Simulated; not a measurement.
# Zn4C4N8, PBE: a self-consistent calculation at fixed positions

Program: an electronic-structure code (development build), plane waves with its own PAW datasets. The cell is strained, with displaced atoms. It was generated, and needn't be a real material.

## Input

Lengths are in Å, energies in eV and positions fractional. Keys for the starting density, mixing and convergence are left out.

```yaml
crystal:
  lattice:
    - [-0.012428, -0.023511, 5.446819]
    - [4.493624, -4.469779, 2.73239]
    - [4.453016, 4.416742, -2.752531]
  atoms:
    - { symbol: Zn, position: [0.389989, 0.689741, 0.206481] }
    - { symbol: Zn, position: [0.910625, 0.197694, 0.313318] }
    - { symbol: Zn, position: [0.864563, 0.303382, 0.796556] }
    - { symbol: Zn, position: [0.851865, 0.78161, 0.713522] }
    - { symbol: C, position: [0.445352, 0.687165, 0.820814] }
    - { symbol: C, position: [0.873922, 0.81708, 0.328839] }
    - { symbol: C, position: [0.311638, 0.324885, 0.185625] }
    - { symbol: C, position: [0.394398, 0.191914, 0.695596] }
    - { symbol: "N", position: [0.254249, 0.730575, 0.898726] }
    - { symbol: "N", position: [0.027105, 0.878542, 0.262437] }
    - { symbol: "N", position: [0.106889, 0.251496, 0.124986] }
    - { symbol: "N", position: [0.638436, 0.115568, 0.738815] }
    - { symbol: "N", position: [0.495557, 0.379329, 0.228328] }
    - { symbol: "N", position: [0.7241, 0.754424, 0.387916] }
    - { symbol: "N", position: [0.644852, 0.620799, 0.760558] }
    - { symbol: "N", position: [0.101042, 0.251989, 0.613064] }
kpoints:
  mp_grid: { grid: [4, 3, 3], shift: [0.0, 0.5, 0.0] }
magnetization:
  spin_polarized: false
scf:
  occupations: { method: cold, width: 0.0268 }
  lower_state_search: "off"
hamiltonian:
  pseudopotentials: { kind: paw }
  xc: pbe
basis:
  ecutwfc: 420
```

## Result

- Free energy: -17350.6399 eV per cell, -1084.4150 eV per atom (its zero depends on the PAW datasets)
- Energy extrapolated to zero smearing: -17350.6399 eV per cell
- Valence electrons: 104
- k-points at the start of the run: 19
- Spin: not polarised

Electrons near each atom are the smooth valence density's integral over a sphere (radii in Å: Zn 1.40, C 1.06, N 1.02). The spheres may overlap, only waves up to 11 Å⁻¹ are summed, and the values aren't ionic charges.

| Atom | Electrons |
|---|---|
| Zn 1 | 11.85 |
| Zn 2 | 11.67 |
| Zn 3 | 11.55 |
| Zn 4 | 11.59 |
| C 5 | 5.15 |
| C 6 | 4.80 |
| C 7 | 5.43 |
| C 8 | 5.16 |
| N 9 | 5.32 |
| N 10 | 5.16 |
| N 11 | 5.19 |
| N 12 | 5.52 |
| N 13 | 5.63 |
| N 14 | 5.28 |
| N 15 | 5.39 |
| N 16 | 5.13 |

Long-wave Fourier components of the smooth valence density, as the integral over the cell of the density times exp(-iG·r), in electrons:

| h k l | d, Å | Re | Im |
|---|---|---|---|
| 0 1 0 | 6.334 | -2.61 | 0.24 |
| 0 0 1 | 6.259 | -0.33 | 0.13 |
| 1 0 -1 | 4.662 | 9.39 | -13.1 |
| 1 1 -1 | 4.658 | 10.3 | 12.3 |
| 1 1 0 | 4.643 | 12.2 | -9.67 |
| 1 0 0 | 4.622 | 9.84 | 11.5 |
| 0 1 1 | 4.473 | -7.33 | 0.31 |
| 0 1 -1 | 4.431 | -6.74 | 1.93 |
| 1 -1 -1 | 3.231 | -19.9 | 10.8 |
| 1 2 0 | 3.230 | -16.9 | 8.93 |
| 1 2 -1 | 3.227 | 8.29 | 19.7 |
| 1 0 -2 | 3.223 | 12.7 | -20.0 |
| 1 1 -2 | 3.214 | -18.7 | -12.0 |
| 1 -1 0 | 3.210 | 9.49 | 17.4 |

This state isn't known to be the ground state.
